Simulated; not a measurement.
# S8B4Ba2, PBE: a self-consistent calculation at fixed positions

Program: an electronic-structure code (development build), plane waves with its own PAW datasets. The cell is a known structure type with other elements put in, then strained and with its atoms displaced. It was generated, and needn't be a real material.

## Input

Lengths are in Å, energies in eV and positions fractional. Keys for the starting density, mixing and convergence are left out.

```yaml
crystal:
  lattice:
    - [6.535997, 0.107765, 0.141632]
    - [3.140724, -7.942279, 0.160327]
    - [2.001469, 0.099195, -5.630135]
  atoms:
    - { symbol: S, position: [0.241486, 0.024534, 0.762797] }
    - { symbol: S, position: [0.275755, 0.978475, 0.292235] }
    - { symbol: B, position: [0.875854, 0.726854, 0.628106] }
    - { symbol: B, position: [0.580794, 0.27563, 0.139757] }
    - { symbol: B, position: [0.402751, 0.042785, 0.953287] }
    - { symbol: B, position: [0.484832, 0.96706, 0.437195] }
    - { symbol: S, position: [0.433864, 0.267203, 0.937994] }
    - { symbol: S, position: [0.702371, 0.714818, 0.478752] }
    - { symbol: Ba, position: [0.899627, 0.299055, 0.553784] }
    - { symbol: Ba, position: [0.210671, 0.668839, 0.038968] }
    - { symbol: S, position: [0.681299, 0.082144, 0.345481] }
    - { symbol: S, position: [0.799265, 0.923855, 0.826991] }
    - { symbol: S, position: [0.140163, 0.562447, 0.56317] }
    - { symbol: S, position: [0.72842, 0.442085, 0.06976] }
kpoints:
  mp_grid: { grid: [3, 3, 3], shift: [0.5, 0.0, 0.5] }
magnetization:
  spin_polarized: false
scf:
  occupations: { method: methfessel_paxton, width: 0.055 }
  lower_state_search: "off"
hamiltonian:
  pseudopotentials: { kind: paw }
  xc: pbe
basis:
  ecutwfc: 420
```

## Result

- Free energy: -19750.8742 eV per cell, -1410.7767 eV per atom (its zero depends on the PAW datasets)
- Energy extrapolated to zero smearing: -19750.8742 eV per cell
- Valence electrons: 80
- k-points at the start of the run: 14
- Spin: not polarised

Electrons near each atom are the smooth valence density's integral over a sphere (radii in Å: S 1.32, B 1.15, Ba 1.40). The spheres may overlap, only waves up to 11 Å⁻¹ are summed, and the values aren't ionic charges.

| Atom | Electrons |
|---|---|
| S 1 | 5.59 |
| S 2 | 5.61 |
| B 3 | 3.47 |
| B 4 | 3.00 |
| B 5 | 2.92 |
| B 6 | 3.21 |
| S 7 | 5.63 |
| S 8 | 5.65 |
| Ba 9 | 7.36 |
| Ba 10 | 7.32 |
| S 11 | 5.57 |
| S 12 | 5.33 |
| S 13 | 5.57 |
| S 14 | 5.36 |

Long-wave Fourier components of the smooth valence density, as the integral over the cell of the density times exp(-iG·r), in electrons:

| h k l | d, Å | Re | Im |
|---|---|---|---|
| 0 1 0 | 7.991 | 6.00 | -1.01 |
| 1 0 0 | 5.830 | -1.56 | 1.79 |
| 1 1 0 | 5.739 | -3.22 | 2.46 |
| 0 0 1 | 5.671 | -1.66 | 1.81 |
| 1 0 1 | 4.871 | -7.48 | -0.98 |
| 1 1 1 | 4.761 | 7.50 | 3.41 |
| 0 1 -1 | 4.677 | -0.72 | -2.78 |
| 0 1 1 | 4.574 | -2.54 | -1.75 |
| 1 -1 0 | 4.089 | -11.2 | -7.46 |
| 1 2 0 | 3.997 | -10.9 | -7.19 |
| 0 2 0 | 3.996 | 2.69 | -2.82 |
| 1 -1 1 | 3.740 | 0.48 | -3.19 |
| 1 2 1 | 3.594 | -0.61 | 6.41 |
| 1 1 -1 | 3.563 | 8.97 | 10.1 |

This state isn't known to be the ground state.
